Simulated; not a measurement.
# ThGe, r2SCAN: a self-consistent calculation at fixed positions

Program: an electronic-structure code (development build), plane waves with its own PAW datasets. The cell is strained, with displaced atoms. It was generated, and needn't be a real material.

## Input

Lengths are in Å, energies in eV and positions fractional. Keys for the starting density, mixing and convergence are left out.

```yaml
crystal:
  lattice:
    - [0.042782, 3.086084, 3.151427]
    - [2.959255, 0.172637, 3.021573]
    - [3.089408, 3.086382, 0.042483]
  atoms:
    - { symbol: Th, position: [0.916624, 0.031082, 0.094974] }
    - { symbol: Ge, position: [0.482813, 0.553506, 0.523563] }
kpoints:
  mp_grid: { grid: [5, 5, 5], shift: [0.5, 0.0, 0.0] }
magnetization:
  spin_polarized: false
scf:
  occupations: { method: fermi_dirac, width: 0.0132 }
  lower_state_search: "off"
hamiltonian:
  pseudopotentials: { kind: paw }
  xc: r2scan
basis:
  ecutwfc: 500
```

## Result

- Free energy: -17548.9977 eV per cell, -8774.4989 eV per atom (its zero depends on the PAW datasets)
- Energy extrapolated to zero smearing: -17548.9977 eV per cell
- Valence electrons: 26
- k-points at the start of the run: 63
- Spin: not polarised

Electrons near each atom are the smooth valence density's integral over a sphere (radii in Å: Th 1.40, Ge 1.40). The spheres may overlap, only waves up to 11 Å⁻¹ are summed, and the values aren't ionic charges.

| Atom | Electrons |
|---|---|
| Th 1 | 8.50 |
| Ge 2 | 13.28 |

Long-wave Fourier components of the smooth valence density, as its integral over the cell times exp(-iG·r), in electrons:

| h k l | d, Å | Re | Im |
|---|---|---|---|
| 1 1 1 | 3.588 | -5.03 | 2.59 |
| 0 0 1 | 3.522 | -6.42 | -1.28 |
| 1 0 0 | 3.517 | -6.28 | 1.39 |
| 0 1 0 | 3.323 | -5.28 | 2.53 |
| 1 1 0 | 3.060 | 13.3 | -1.03 |
| 0 1 1 | 2.998 | 11.3 | -7.16 |
| 1 0 1 | 2.992 | 13.5 | -0.66 |
| 2 1 1 | 2.204 | 9.09 | -1.65 |
| 1 1 2 | 2.183 | 7.71 | -5.06 |
| 1 0 -1 | 2.176 | 8.14 | 3.35 |
| 1 2 1 | 2.109 | 6.90 | -5.51 |
| 0 1 -1 | 2.080 | 8.50 | -0.88 |
| 1 -1 0 | 2.058 | 7.60 | 3.99 |
| 2 1 0 | 1.874 | -6.27 | 1.41 |

This state isn't known to be the ground state.
